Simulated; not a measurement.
# PrRh3Ir2, r2SCAN: a self-consistent calculation at fixed positions

Program: an electronic-structure code (development build), plane waves with its own PAW datasets. The cell is a known structure type with other elements put in, at an estimated volume. It was generated, and needn't be a real material.

## Input

Lengths are in Å, energies in eV and positions fractional. Keys for the starting density, mixing and convergence are left out.

```yaml
crystal:
  lattice:
    - [5.739953, 0.0, 0.0]
    - [-2.869977, 4.970946, 0.0]
    - [0.0, 0.0, 3.28869]
  atoms:
    - { symbol: Pr, position: [0.0, 0.0, 0.0] }
    - { symbol: Rh, position: [0.5, 0.0, 0.5] }
    - { symbol: Rh, position: [0.5, 0.5, 0.5] }
    - { symbol: Rh, position: [0.0, 0.5, 0.5] }
    - { symbol: Ir, position: [0.33333, 0.66667, 0.0] }
    - { symbol: Ir, position: [0.66667, 0.33333, 0.0] }
kpoints:
  mp_grid: { grid: [4, 4, 6], shift: [0.0, 0.0, 0.5] }
magnetization:
  spin_polarized: false
scf:
  occupations: { method: fermi_dirac }
  lower_state_search: standard
hamiltonian:
  pseudopotentials: { kind: paw }
  xc: r2scan
basis:
  ecutwfc: 500
```

## Result

- Free energy: -50086.3332 eV per cell, -8347.7222 eV per atom (its zero depends on the PAW datasets)
- Energy extrapolated to zero smearing: -50086.0981 eV per cell
- Valence electrons: 98
- k-points at the start of the run: 12
- Spin: not polarised

Electrons near each atom are the smooth valence density's integral over a sphere (radii in Å: Pr 1.40, Rh 1.40, Ir 1.40). The spheres may overlap, only waves up to 11 Å⁻¹ are summed, and the values aren't ionic charges.

| Atom | Electrons |
|---|---|
| Pr 1 | 10.43 |
| Rh 2 | 17.13 |
| Rh 3 | 17.13 |
| Rh 4 | 17.13 |
| Ir 5 | 16.97 |
| Ir 6 | 16.97 |

Long-wave Fourier components of the smooth valence density, as its integral over the cell times exp(-iG·r), in electrons:

| h k l | d, Å | Re | Im |
|---|---|---|---|
| 0 1 0 | 4.971 | -18.8 | 0.00 |
| 1 0 0 | 4.971 | -18.8 | 0.00 |
| 1 -1 0 | 4.971 | -18.8 | 0.00 |
| 0 0 1 | 3.289 | -6.56 | 0.00 |
| 1 1 0 | 2.870 | 13.9 | 0.00 |
| 2 -1 0 | 2.870 | 13.9 | 0.00 |
| 1 -2 0 | 2.870 | 13.9 | 0.00 |
| 0 1 1 | 2.743 | 5.59 | 0.00 |
| 0 1 -1 | 2.743 | 5.59 | 0.00 |
| 1 0 1 | 2.743 | 5.59 | 0.00 |
| 1 0 -1 | 2.743 | 5.59 | 0.00 |
| 1 -1 1 | 2.743 | 5.59 | 0.00 |
| 1 -1 -1 | 2.743 | 5.59 | 0.00 |
| 0 2 0 | 2.486 | 22.7 | 0.00 |

This state isn't known to be the ground state.
